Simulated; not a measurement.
# Ge4Ni2Tb2, r2SCAN: a self-consistent calculation at fixed positions

Program: an electronic-structure code (development build), plane waves with its own PAW datasets. The cell is strained, with displaced atoms. It was generated, and needn't be a real material.

## Input

Lengths are in Å, energies in eV and positions fractional. Keys for the starting density, mixing and convergence are left out.

```yaml
crystal:
  lattice:
    - [4.012296, 2.6e-05, 1.5e-05]
    - [2.006096, -7.989098, 0.000108]
    - [-1.5e-05, 5.0e-05, -3.93732]
  atoms:
    - { symbol: Ge, position: [0.48538, 0.10467, 0.774661] }
    - { symbol: Ge, position: [0.513815, 0.897386, 0.274577] }
    - { symbol: Ge, position: [0.665469, 0.508911, 0.707277] }
    - { symbol: Ge, position: [0.216619, 0.507663, 0.303255] }
    - { symbol: Ni, position: [0.317234, 0.404717, 0.804177], spin: 2.0 }
    - { symbol: Ni, position: [0.68452, 0.641653, 0.26839], spin: 2.0 }
    - { symbol: Tb, position: [0.208459, 0.780759, 0.730647], spin: 6.0 }
    - { symbol: Tb, position: [0.862761, 0.219999, 0.289162], spin: 6.0 }
kpoints:
  mp_grid: { grid: [5, 3, 5], shift: [0.5, 0.0, 0.5] }
magnetization:
  spin_polarized: true
scf:
  occupations: { method: fermi_dirac }
hamiltonian:
  pseudopotentials: { kind: paw }
  xc: r2scan
basis:
  ecutwfc: 500
```

## Result

- Free energy: -48816.1195 eV per cell, -6102.0149 eV per atom (its zero depends on the PAW datasets)
- Energy extrapolated to zero smearing: -48816.0592 eV per cell
- Valence electrons: 130
- k-points at the start of the run: 38
- Spin: collinear
- Total spin moment of the cell: about 12.2 μB

Electrons near each atom are the smooth valence density's integral over a sphere (radii in Å: Ge 1.40, Ni 1.38, Tb 1.40). The spheres may overlap, only waves up to 11 Å⁻¹ are summed, and the values aren't ionic charges. The spin moments are the program's own, from other spheres that don't overlap.

| Atom | Electrons | Spin moment, μB |
|---|---|---|
| Ge 1 | 13.21 | -0.03 |
| Ge 2 | 13.60 | -0.01 |
| Ge 3 | 14.65 | -0.01 |
| Ge 4 | 14.00 | -0.01 |
| Ni 5 | 19.02 | 0.02 |
| Ni 6 | 18.82 | 0.02 |
| Tb 7 | 17.07 | 5.98 |
| Tb 8 | 16.82 | 5.99 |

Long-wave Fourier components of the smooth valence density, as its integral over the cell times exp(-iG·r), in electrons:

| h k l | d, Å | Re | Im |
|---|---|---|---|
| 0 1 0 | 7.989 | -23.8 | 4.92 |
| 0 2 0 | 3.995 | 4.62 | -3.01 |
| 0 0 1 | 3.937 | -8.32 | -0.17 |
| 1 0 0 | 3.892 | -25.2 | -4.14 |
| 1 1 0 | 3.892 | 0.62 | -3.27 |
| 0 1 -1 | 3.532 | -4.49 | -2.42 |
| 0 1 1 | 3.532 | 9.27 | -7.31 |
| 1 -1 0 | 3.205 | -4.65 | 9.03 |
| 1 2 0 | 3.205 | 11.4 | -7.46 |
| 0 2 -1 | 2.804 | 14.5 | -3.17 |
| 0 2 1 | 2.804 | -14.2 | 10.9 |
| 1 1 -1 | 2.768 | 18.5 | -3.44 |
| 1 0 -1 | 2.768 | -29.4 | 4.79 |
| 1 0 1 | 2.768 | 24.2 | -15.8 |

This state isn't known to be the ground state. An open f shell has many self-consistent states, and a run often ends in a higher one.
